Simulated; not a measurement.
# B2O6Li2Co2, a composed functional +U: a self-consistent calculation at fixed positions

Program: an electronic-structure code (development build), plane waves with its own PAW datasets. The cell is a known structure type with other elements put in, at an estimated volume. It was generated, and needn't be a real material.

## Input

Lengths are in Å, energies in eV and positions fractional. Keys for the starting density, mixing and convergence are left out.

```yaml
crystal:
  lattice:
    - [1.83083669, 3.71712989, 2.41982066]
    - [5.6341079, 0.0, 0.0]
    - [-0.03041738, 0.11954308, -4.83964133]
  atoms:
    - { symbol: B, position: [0.1958, 0.734, 0.9317] }
    - { symbol: B, position: [0.8042, 0.266, 0.0683] }
    - { symbol: O, position: [0.3716, 0.8183, 0.8583] }
    - { symbol: O, position: [0.6284, 0.1817, 0.1417] }
    - { symbol: O, position: [0.2702, 0.6993, 0.2222] }
    - { symbol: O, position: [0.7298, 0.3007, 0.7778] }
    - { symbol: Li, position: [0.434, 0.334, 0.367] }
    - { symbol: Li, position: [0.566, 0.666, 0.633] }
    - { symbol: Co, position: [0.15638, 0.23398, 0.74216] }
    - { symbol: Co, position: [0.84362, 0.76602, 0.25784] }
    - { symbol: O, position: [0.0426, 0.322, 0.287] }
    - { symbol: O, position: [0.9574, 0.678, 0.713] }
kpoints:
  mp_grid: { grid: [5, 4, 5], shift: [0.0, 0.0, 0.0] }
magnetization:
  spin_polarized: false
scf:
  occupations: { method: methfessel_paxton, width: 0.0362 }
  lower_state_search: "off"
hamiltonian:
  pseudopotentials: { kind: paw }
  xc: { exchange: pbe, correlation: pbe }
  hubbard:
    projectors: all-electron-ortho-atomic
    sites:
      - { species: Co, l: d, u_eff: 6.96 }
      - { species: O, l: p, u_eff: 5.77 }
basis:
  ecutwfc: 420
```

## Result

- Free energy: -14360.5215 eV per cell, -1196.7101 eV per atom (its zero depends on the PAW datasets)
- Energy extrapolated to zero smearing: -14360.5216 eV per cell
- Valence electrons: 82
- k-points at the start of the run: 51
- Spin: not polarised

Electrons near each atom are the smooth valence density's integral over a sphere (radii in Å: B 1.15, O 0.95, Li 1.40, Co 1.39). The spheres may overlap, only waves up to 11 Å⁻¹ are summed, and the values aren't ionic charges.

| Atom | Electrons |
|---|---|
| B 1 | 6.80 |
| B 2 | 6.80 |
| O 3 | 6.08 |
| O 4 | 6.08 |
| O 5 | 6.09 |
| O 6 | 6.09 |
| Li 7 | 5.23 |
| Li 8 | 5.23 |
| Co 9 | 16.45 |
| Co 10 | 16.45 |
| O 11 | 6.07 |
| O 12 | 6.07 |

Eigenvalues of the Hubbard occupation matrices (for one spin):

- O 3 2p: 0.84 0.86 0.92
- O 4 2p: 0.84 0.86 0.92
- O 5 2p: 0.83 0.87 0.91
- O 6 2p: 0.83 0.87 0.91
- Co 9 3d: 0.10 0.59 0.99 1.00 1.00
- Co 10 3d: 0.10 0.59 0.99 1.00 1.00
- O 11 2p: 0.85 0.87 0.89
- O 12 2p: 0.85 0.87 0.89

Long-wave Fourier components of the smooth valence density, as its integral over the cell times exp(-iG·r), in electrons:

| h k l | d, Å | Re | Im |
|---|---|---|---|
| 0 1 0 | 5.077 | -3.56 | 0.00 |
| 0 0 1 | 4.121 | 4.68 | 0.00 |
| 1 0 -1 | 4.030 | -20.2 | 0.00 |
| 1 1 0 | 3.962 | -10.7 | 0.00 |
| 1 0 0 | 3.776 | 13.8 | 0.00 |
| 0 1 1 | 3.618 | 20.5 | 0.00 |
| 1 1 -1 | 3.617 | -12.9 | 0.00 |
| 0 1 -1 | 2.899 | -11.5 | 0.00 |
| 1 -1 -1 | 2.836 | -8.56 | 0.00 |
| 1 2 0 | 2.723 | -13.9 | 0.00 |
| 1 -1 0 | 2.547 | 4.66 | 0.00 |
| 0 2 0 | 2.539 | -42.9 | 0.00 |
| 1 1 1 | 2.434 | 23.8 | 0.00 |
| 1 2 -1 | 2.433 | 6.82 | 0.00 |

This state isn't known to be the ground state.
